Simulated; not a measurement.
# Eu2S4Rb2, PBE: a self-consistent calculation at fixed positions

Program: an electronic-structure code (development build), plane waves with its own PAW datasets. The cell is disordered. It was generated, and needn't be a real material.

## Input

Lengths are in Å, energies in eV and positions fractional. Keys for the starting density, mixing and convergence are left out.

```yaml
crystal:
  lattice:
    - [5.72371, -0.645703, -0.299234]
    - [-0.147064, 6.298075, -1.853806]
    - [-0.164386, 0.905267, 6.066043]
  atoms:
    - { symbol: Eu, position: [0.737571, 0.822988, 0.348477] }
    - { symbol: Eu, position: [0.188853, 0.25136, 0.44697] }
    - { symbol: S, position: [0.495489, 0.912133, 0.740532] }
    - { symbol: S, position: [0.184314, 0.697124, 0.519143] }
    - { symbol: S, position: [0.102297, 0.562175, 0.014215] }
    - { symbol: S, position: [0.700001, 0.2461, 0.526688] }
    - { symbol: Rb, position: [0.565087, 0.349941, 0.988031] }
    - { symbol: Rb, position: [0.018271, 0.983152, 0.895183] }
kpoints:
  mp_grid: { grid: [3, 3, 3], shift: [0.5, 0.0, 0.0] }
magnetization:
  spin_polarized: false
scf:
  occupations: { method: cold, width: 0.03 }
  lower_state_search: "off"
hamiltonian:
  pseudopotentials: { kind: paw }
  xc: pbe
total_charge: -2
basis:
  ecutwfc: 420
```

## Result

- Free energy: -27650.6587 eV per cell, -3456.3323 eV per atom (its zero depends on the PAW datasets)
- Energy extrapolated to zero smearing: -27650.6628 eV per cell
- Valence electrons: 78
- k-points at the start of the run: 14
- Spin: not polarised

Electrons near each atom are the smooth valence density's integral over a sphere (radii in Å: Eu 1.40, S 1.32, Rb 1.40). The spheres may overlap, only waves up to 11 Å⁻¹ are summed, and the values aren't ionic charges.

| Atom | Electrons |
|---|---|
| Eu 1 | 14.88 |
| Eu 2 | 14.87 |
| S 3 | 5.40 |
| S 4 | 5.34 |
| S 5 | 5.25 |
| S 6 | 5.37 |
| Rb 7 | 7.58 |
| Rb 8 | 7.62 |

Long-wave Fourier components of the smooth valence density, as its integral over the cell times exp(-iG·r), in electrons:

| h k l | d, Å | Re | Im |
|---|---|---|---|
| 0 1 0 | 6.450 | 7.35 | -2.29 |
| 0 0 1 | 6.039 | -14.3 | -5.45 |
| 1 0 0 | 5.694 | 4.39 | 0.07 |
| 0 1 -1 | 4.779 | -8.37 | 0.03 |
| 1 -1 0 | 4.573 | 13.5 | 5.81 |
| 1 0 -1 | 4.396 | -7.70 | 4.93 |
| 0 1 1 | 4.112 | -1.55 | 5.11 |
| 1 1 0 | 4.018 | -10.5 | 8.18 |
| 1 0 1 | 3.929 | 4.42 | 0.67 |
| 1 -1 1 | 3.674 | -1.19 | -23.2 |
| 1 1 -1 | 3.647 | 13.3 | -9.71 |
| 1 -1 -1 | 3.618 | -12.5 | 0.66 |
| 0 2 0 | 3.225 | -15.2 | 12.2 |
| 1 1 1 | 3.108 | 18.4 | 14.8 |

A later search on this cell and these settings reached a state 2.1 meV per atom lower, so the state above isn't the ground state.
